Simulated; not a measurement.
# Be2Cu2, ωPBEh: a self-consistent calculation at fixed positions

Program: an electronic-structure code (development build), plane waves with its own PAW datasets. The cell is strained, with displaced atoms. It was generated, and needn't be a real material.

## Input

Lengths are in Å, energies in eV and positions fractional. Keys for the starting density, mixing and convergence are left out.

```yaml
crystal:
  lattice:
    - [2.674632, 0.066678, -2.647225]
    - [0.015775, 2.651543, -0.050904]
    - [2.728049, -0.035129, 2.700641]
  atoms:
    - { symbol: Be, position: [0.064735, 0.067796, 0.00171] }
    - { symbol: Be, position: [0.469632, 0.067907, 0.523071] }
    - { symbol: Cu, position: [0.032979, 0.463056, 0.512766], spin: 1.0 }
    - { symbol: Cu, position: [0.420784, 0.489044, 0.032033], spin: 1.0 }
kpoints:
  mp_grid: { grid: [3, 4, 3], shift: [0, 0, 0] }
magnetization:
  spin_polarized: true
scf:
  occupations: { method: fermi_dirac }
hamiltonian:
  pseudopotentials: { kind: paw }
  xc: wpbeh
basis:
  ecutwfc: 420
```

## Result

The hybrid ran on the mesh above. Its free energy and density were then corrected to a 5×7×5 mesh, by adding the change that a PBE run showed between the two meshes.

- Free energy: -13433.2925 eV per cell, -3358.3231 eV per atom (its zero depends on the PAW datasets)
- Valence electrons: 42
- k-points at the start of the run: 19
- Spin: collinear, with every site's spin moment under 0.01 μB

Electrons near each atom are the smooth valence density's integral over a sphere (radii in Å: Be 1.31, Cu 1.40). The spheres may overlap, only waves up to 11 Å⁻¹ are summed, and the values aren't ionic charges.

| Atom | Electrons |
|---|---|
| Be 1 | 3.11 |
| Be 2 | 2.53 |
| Cu 3 | 19.20 |
| Cu 4 | 19.33 |

Long-wave Fourier components of the smooth valence density, as the integral over the cell of the density times exp(-iG·r), in electrons:

| h k l | d, Å | Re | Im |
|---|---|---|---|
| 0 0 1 | 3.838 | -0.26 | -1.79 |
| 1 0 0 | 3.761 | 1.55 | -11.5 |
| 1 0 1 | 2.701 | -25.7 | -0.31 |
| 1 0 -1 | 2.672 | -23.4 | -7.18 |
| 0 1 0 | 2.650 | -26.3 | -4.54 |
| 1 1 0 | 2.204 | -2.05 | 6.18 |
| 0 1 -1 | 2.200 | -0.15 | 0.49 |
| 0 1 1 | 2.162 | -0.01 | 3.45 |
| 1 -1 0 | 2.131 | 0.13 | 9.97 |
| 0 0 2 | 1.919 | 20.9 | -6.05 |
| 1 1 -1 | 1.919 | 18.8 | 8.75 |
| 1 1 1 | 1.903 | 21.0 | 3.28 |
| 2 0 0 | 1.881 | 15.6 | 4.69 |
| 1 -1 1 | 1.880 | 19.8 | -2.92 |

This state isn't known to be the ground state.
